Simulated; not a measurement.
# LiBr2Pd, r2SCAN: a self-consistent calculation at fixed positions

Program: an electronic-structure code (development build), plane waves with its own PAW datasets. The cell is a known structure type with other elements put in, then strained and with its atoms displaced. It was generated, and needn't be a real material.

## Input

Lengths are in Å, energies in eV and positions fractional. Keys for the starting density, mixing and convergence are left out.

```yaml
crystal:
  lattice:
    - [-0.161381, 3.409932, 3.363591]
    - [3.386181, -0.092377, 3.294587]
    - [3.402325, 3.357072, -0.108521]
  atoms:
    - { symbol: Li, position: [0.033793, 0.906069, 0.041737] }
    - { symbol: Br, position: [0.218285, 0.156258, 0.224637] }
    - { symbol: Br, position: [0.659773, 0.713344, 0.771254] }
    - { symbol: Pd, position: [0.4687, 0.483717, 0.438991] }
kpoints:
  mp_grid: { grid: [5, 5, 5], shift: [0.5, 0.5, 0.5] }
magnetization:
  spin_polarized: false
scf:
  occupations: { method: fermi_dirac }
  lower_state_search: "off"
hamiltonian:
  pseudopotentials: { kind: paw }
  xc: r2scan
basis:
  ecutwfc: 500
```

## Result

- Free energy: -12778.5559 eV per cell, -3194.6390 eV per atom (its zero depends on the PAW datasets)
- Energy extrapolated to zero smearing: -12778.4930 eV per cell
- Valence electrons: 35
- k-points at the start of the run: 63
- Spin: not polarised

Electrons near each atom are the smooth valence density's integral over a sphere (radii in Å: Li 1.40, Br 1.40, Pd 1.40). The spheres may overlap, only waves up to 11 Å⁻¹ are summed, and the values aren't ionic charges.

| Atom | Electrons |
|---|---|
| Li 1 | 2.63 |
| Br 2 | 6.15 |
| Br 3 | 6.14 |
| Pd 4 | 17.01 |

Long-wave Fourier components of the smooth valence density, as its integral over the cell times exp(-iG·r), in electrons:

| h k l | d, Å | Re | Im |
|---|---|---|---|
| 1 0 0 | 4.065 | -13.2 | -3.82 |
| 0 0 1 | 3.986 | -9.68 | -5.74 |
| 0 1 0 | 3.959 | -10.7 | 0.33 |
| 1 1 1 | 3.820 | -9.36 | -9.25 |
| 0 1 1 | 3.469 | 6.98 | 3.81 |
| 1 0 1 | 3.427 | 5.80 | 3.34 |
| 1 1 0 | 3.380 | 9.04 | -0.62 |
| 1 -1 0 | 2.492 | 14.4 | -0.36 |
| 1 0 -1 | 2.486 | 14.6 | -0.51 |
| 0 1 -1 | 2.422 | 13.5 | -0.14 |
| 2 1 1 | 2.391 | 8.75 | 9.99 |
| 1 1 2 | 2.388 | 8.29 | 10.3 |
| 1 2 1 | 2.360 | 8.86 | 10.4 |
| 1 -1 -1 | 2.139 | -5.53 | 1.55 |

This state isn't known to be the ground state.
